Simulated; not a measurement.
# La4Cd4Rh3LuB, a composed functional: a self-consistent calculation at fixed positions

Program: an electronic-structure code (development build), plane waves with its own PAW datasets. The cell is a stack of two films. It was generated, and needn't be a real material.

## Input

Lengths are in Å, energies in eV and positions fractional. Keys for the starting density, mixing and convergence are left out.

```yaml
crystal:
  lattice:
    - [4.033797, 0.013142, 0.011271]
    - [-0.013329, -4.108321, 0.008319]
    - [0.056246, -0.040934, 20.632205]
  atoms:
    - { symbol: La, position: [0.333246, 0.749499, 0.050369] }
    - { symbol: La, position: [0.267643, 0.836832, 0.232736] }
    - { symbol: La, position: [0.324987, 0.761766, 0.41494] }
    - { symbol: La, position: [0.271727, 0.767727, 0.598892] }
    - { symbol: Cd, position: [0.770767, 0.254867, 0.129434] }
    - { symbol: Cd, position: [0.770882, 0.313582, 0.318348] }
    - { symbol: Cd, position: [0.774155, 0.225165, 0.514836] }
    - { symbol: Cd, position: [0.750621, 0.27162, 0.690099] }
    - { symbol: Rh, position: [0.723312, 0.036058, 0.813289] }
    - { symbol: Rh, position: [0.675791, 0.674654, 0.920858] }
    - { symbol: Rh, position: [0.220583, 0.09303, 0.920677] }
    - { symbol: Lu, position: [0.199191, 0.588615, 0.811699] }
    - { symbol: B, position: [0.728782, 0.13211, 0.937607] }
kpoints:
  mp_grid: { grid: [5, 5, 1], shift: [0.5, 0.5, 0.5] }
magnetization:
  spin_polarized: false
scf:
  occupations: { method: cold, width: 0.1109 }
  lower_state_search: "off"
hamiltonian:
  pseudopotentials: { kind: paw }
  xc:
    exchange: { pbe: { weight: 1.0, kappa: 0.796, mu: 0.1266 } }
    correlation: pbesol
basis:
  ecutwfc: 420
```

## Result

- Free energy: -91200.2127 eV per cell, -7015.4010 eV per atom (its zero depends on the PAW datasets)
- Energy extrapolated to zero smearing: -91200.2128 eV per cell
- Valence electrons: 203
- k-points at the start of the run: 13
- Spin: not polarised

Electrons near each atom are the smooth valence density's integral over a sphere (radii in Å: La 1.40, Cd 1.40, Rh 1.40, Lu 1.40, B 1.15). The spheres may overlap, only waves up to 11 Å⁻¹ are summed, and the values aren't ionic charges.

| Atom | Electrons |
|---|---|
| La 1 | 8.18 |
| La 2 | 8.16 |
| La 3 | 8.15 |
| La 4 | 8.16 |
| Cd 5 | 18.79 |
| Cd 6 | 18.77 |
| Cd 7 | 18.76 |
| Cd 8 | 18.74 |
| Rh 9 | 16.25 |
| Rh 10 | 16.55 |
| Rh 11 | 16.51 |
| Lu 12 | 22.88 |
| B 13 | 3.18 |

Long-wave Fourier components of the smooth valence density, as its integral over the cell times exp(-iG·r), in electrons:

| h k l | d, Å | Re | Im |
|---|---|---|---|
| 0 0 1 | 20.632 | 19.9 | 30.3 |
| 0 0 2 | 10.316 | -11.3 | 27.8 |
| 0 0 3 | 6.877 | -24.3 | 9.81 |
| 0 0 4 | 5.158 | -14.9 | -13.8 |
| 0 0 5 | 4.126 | -28.8 | 15.4 |
| 0 1 0 | 4.108 | 0.16 | -28.3 |
| 1 0 0 | 4.034 | -0.23 | 35.5 |
| 0 1 1 | 4.032 | -6.76 | 18.7 |
| 0 1 -1 | 4.026 | 14.9 | 17.9 |
| 1 0 1 | 3.963 | 4.71 | -13.4 |
| 1 0 -1 | 3.955 | -11.7 | -16.2 |
| 0 1 2 | 3.822 | -9.22 | 5.01 |
| 0 1 -2 | 3.811 | 32.9 | 8.45 |
| 1 0 2 | 3.764 | 8.77 | -5.61 |

This state isn't known to be the ground state.
